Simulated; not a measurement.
# TlSe, PBE: a self-consistent calculation at fixed positions

Program: an electronic-structure code (development build), plane waves with its own PAW datasets. The system is an isolated atom, molecule or cluster in a periodic box.

## Input

Lengths are in Å, energies in eV and positions fractional. Keys for the starting density, mixing and convergence are left out.

```yaml
crystal:
  lattice:
    - [9.082376, 0.0, 0.0]
    - [0.0, 10.574782, 0.0]
    - [0.0, 0.0, 10.851784]
  atoms:
    - { symbol: Tl, position: [0.251032, 0.270118, 0.056591] }
    - { symbol: Se, position: [0.300975, 0.109956, 0.888832] }
kpoints:
  mp_grid: { grid: [1, 1, 1], shift: [0.0, 0.0, 0.0] }
magnetization:
  spin_polarized: false
scf:
  occupations: { method: gaussian, width: 0.0872 }
  lower_state_search: "off"
hamiltonian:
  pseudopotentials: { kind: paw }
  xc: pbe
basis:
  ecutwfc: 420
```

## Result

- Free energy: -16911.3989 eV per cell, -8455.6994 eV per atom (its zero depends on the PAW datasets)
- Energy extrapolated to zero smearing: -16911.3540 eV per cell
- Valence electrons: 29
- k-points at the start of the run: 1
- Spin: not polarised

Electrons near each atom are the smooth valence density's integral over a sphere (radii in Å: Tl 1.40, Se 1.40). The spheres may overlap, only waves up to 11 Å⁻¹ are summed, and the values aren't ionic charges.

| Atom | Electrons |
|---|---|
| Tl 1 | 11.22 |
| Se 2 | 14.79 |

Long-wave Fourier components of the smooth valence density, as its integral over the cell times exp(-iG·r), in electrons:

| h k l | d, Å | Re | Im |
|---|---|---|---|
| 0 0 1 | 10.852 | 23.3 | 5.89 |
| 0 1 0 | 10.575 | 10.5 | -21.9 |
| 1 0 0 | 9.082 | -4.92 | -26.4 |
| 0 1 1 | 7.574 | 9.88 | -9.92 |
| 0 1 -1 | 7.574 | 5.31 | -25.9 |
| 1 0 1 | 6.965 | 1.49 | -24.3 |
| 1 0 -1 | 6.965 | -8.82 | -18.3 |
| 1 1 0 | 6.890 | -23.6 | -6.37 |
| 1 -1 0 | 6.890 | 16.4 | -12.5 |
| 1 1 1 | 5.817 | -13.8 | -8.65 |
| 1 1 -1 | 5.817 | -24.5 | -0.39 |
| 1 -1 1 | 5.817 | 22.9 | -9.35 |
| 1 -1 -1 | 5.817 | 4.74 | -8.79 |
| 0 0 2 | 5.426 | 10.2 | 7.14 |

This state isn't known to be the ground state.
